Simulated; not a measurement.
# Pt4Zr4Ge4Si, r2SCAN: a self-consistent calculation at fixed positions

Program: an electronic-structure code (development build), plane waves with its own PAW datasets. The cell is a crystal's, with a point defect. It was generated, and needn't be a real material.

## Input

Lengths are in Å, energies in eV and positions fractional. Keys for the starting density, mixing and convergence are left out.

```yaml
crystal:
  lattice:
    - [6.758499, 0.039685, -0.00599]
    - [0.023694, 4.152083, -0.079909]
    - [-0.006896, -0.154077, 7.902958]
  atoms:
    - { symbol: Pt, position: [0.140337, 0.217035, 0.053881] }
    - { symbol: Pt, position: [0.362903, 0.762456, 0.55203] }
    - { symbol: Pt, position: [0.616728, 0.358089, 0.445086] }
    - { symbol: Pt, position: [0.860973, 0.776749, 0.93329] }
    - { symbol: Zr, position: [0.050452, 0.256676, 0.662186] }
    - { symbol: Zr, position: [0.446226, 0.761559, 0.177637] }
    - { symbol: Zr, position: [0.507361, 0.279503, 0.82255] }
    - { symbol: Zr, position: [0.960251, 0.720165, 0.284647] }
    - { symbol: Ge, position: [0.280983, 0.225729, 0.362957] }
    - { symbol: Ge, position: [0.207746, 0.76192, 0.888603] }
    - { symbol: Ge, position: [0.749294, 0.269044, 0.095584] }
    - { symbol: Ge, position: [0.737205, 0.737228, 0.634921] }
    - { symbol: Si, position: [0.672427, 0.789012, 0.400288] }
kpoints:
  mp_grid: { grid: [3, 4, 3], shift: [0.5, 0.0, 0.0] }
magnetization:
  spin_polarized: false
scf:
  occupations: { method: fermi_dirac, width: 0.1071 }
  lower_state_search: "off"
hamiltonian:
  pseudopotentials: { kind: paw }
  xc: r2scan
basis:
  ecutwfc: 500
```

## Result

- Free energy: -84779.1031 eV per cell, -6521.4695 eV per atom (its zero depends on the PAW datasets)
- Energy extrapolated to zero smearing: -84778.9975 eV per cell
- Valence electrons: 180
- k-points at the start of the run: 19
- Spin: not polarised

Electrons near each atom are the smooth valence density's integral over a sphere (radii in Å: Pt 1.40, Zr 1.40, Ge 1.40, Si 1.40). The spheres may overlap, only waves up to 11 Å⁻¹ are summed, and the values aren't ionic charges.

| Atom | Electrons |
|---|---|
| Pt 1 | 17.25 |
| Pt 2 | 17.31 |
| Pt 3 | 17.92 |
| Pt 4 | 17.26 |
| Zr 5 | 9.84 |
| Zr 6 | 10.25 |
| Zr 7 | 9.90 |
| Zr 8 | 10.30 |
| Ge 9 | 13.44 |
| Ge 10 | 13.53 |
| Ge 11 | 13.28 |
| Ge 12 | 13.94 |
| Si 13 | 6.57 |

Long-wave Fourier components of the smooth valence density, as its integral over the cell times exp(-iG·r), in electrons:

| h k l | d, Å | Re | Im |
|---|---|---|---|
| 0 0 1 | 7.899 | 1.92 | -1.49 |
| 1 0 0 | 6.758 | -3.79 | -1.70 |
| 1 0 -1 | 5.139 | 31.0 | -3.81 |
| 1 0 1 | 5.131 | 26.6 | 3.19 |
| 0 1 0 | 4.149 | -4.39 | 5.52 |
| 0 0 2 | 3.949 | 23.7 | 0.79 |
| 0 1 -1 | 3.733 | 28.5 | -4.54 |
| 0 1 1 | 3.616 | -8.88 | -1.36 |
| 1 1 0 | 3.554 | 1.35 | -8.26 |
| 1 -1 0 | 3.518 | 12.9 | -13.7 |
| 1 0 -2 | 3.412 | -12.5 | 3.48 |
| 1 0 2 | 3.408 | 8.19 | -1.12 |
| 2 0 0 | 3.379 | -21.9 | -1.45 |
| 1 1 -1 | 3.283 | 5.43 | 8.78 |

This state isn't known to be the ground state.
